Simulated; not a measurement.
# Fe2B2Ru, r2SCAN0: a self-consistent calculation at fixed positions

Program: an electronic-structure code (development build), plane waves with its own PAW datasets. The cell is a known structure type with other elements put in, at an estimated volume. It was generated, and needn't be a real material.

## Input

Lengths are in Å, energies in eV and positions fractional. Keys for the starting density, mixing and convergence are left out.

```yaml
crystal:
  lattice:
    - [0.0, 3.317505, 0.0]
    - [3.317505, 0.0, 0.0]
    - [1.658752, 1.658752, -4.41861]
  atoms:
    - { symbol: Fe, position: [0.75, 0.25, 0.5] }
    - { symbol: Fe, position: [0.25, 0.75, 0.5] }
    - { symbol: B, position: [0.375, 0.375, 0.25] }
    - { symbol: B, position: [0.625, 0.625, 0.75] }
    - { symbol: Ru, position: [0.0, 0.0, 0.0] }
kpoints:
  mp_grid: { grid: [4, 4, 3], shift: [0, 0, 0] }
magnetization:
  spin_polarized: false
scf:
  occupations: { method: fermi_dirac, width: 0.0384 }
hamiltonian:
  pseudopotentials: { kind: paw }
  xc: r2scan0
basis:
  ecutwfc: 500
```

## Result

The hybrid ran on the mesh above. Its free energy and density were then corrected to a 6×6×4 mesh, by adding the change that an r2SCAN run showed between the two meshes.

- Free energy: -15164.1903 eV per cell, -3032.8381 eV per atom (its zero depends on the PAW datasets)
- Valence electrons: 54
- k-points at the start of the run: 17
- Spin: not polarised

Electrons near each atom are the smooth valence density's integral over a sphere (radii in Å: Fe 1.40, B 1.15, Ru 1.40). The spheres may overlap, only waves up to 11 Å⁻¹ are summed, and the values aren't ionic charges.

| Atom | Electrons |
|---|---|
| Fe 1 | 16.99 |
| Fe 2 | 16.99 |
| B 3 | 3.13 |
| B 4 | 3.13 |
| Ru 5 | 15.00 |

Long-wave Fourier components of the smooth valence density, as its integral over the cell times exp(-iG·r), in electrons:

| h k l | d, Å | Re | Im |
|---|---|---|---|
| 0 0 1 | 4.419 | -14.8 | 0.00 |
| 0 1 0 | 3.106 | 7.94 | 0.00 |
| 0 1 1 | 3.106 | 7.94 | 0.00 |
| 1 0 0 | 3.106 | 7.94 | 0.00 |
| 1 0 1 | 3.106 | 7.94 | 0.00 |
| 1 1 1 | 2.346 | -10.5 | 0.00 |
| 1 -1 0 | 2.346 | -10.4 | 0.00 |
| 0 0 2 | 2.209 | 23.7 | 0.00 |
| 0 1 2 | 2.203 | 7.76 | 0.00 |
| 0 1 -1 | 2.203 | 7.76 | 0.00 |
| 1 0 2 | 2.203 | 7.76 | 0.00 |
| 1 0 -1 | 2.203 | 7.76 | 0.00 |
| 1 1 2 | 2.072 | 23.3 | 0.00 |
| 1 1 0 | 2.072 | 23.2 | 0.00 |

This state isn't known to be the ground state.
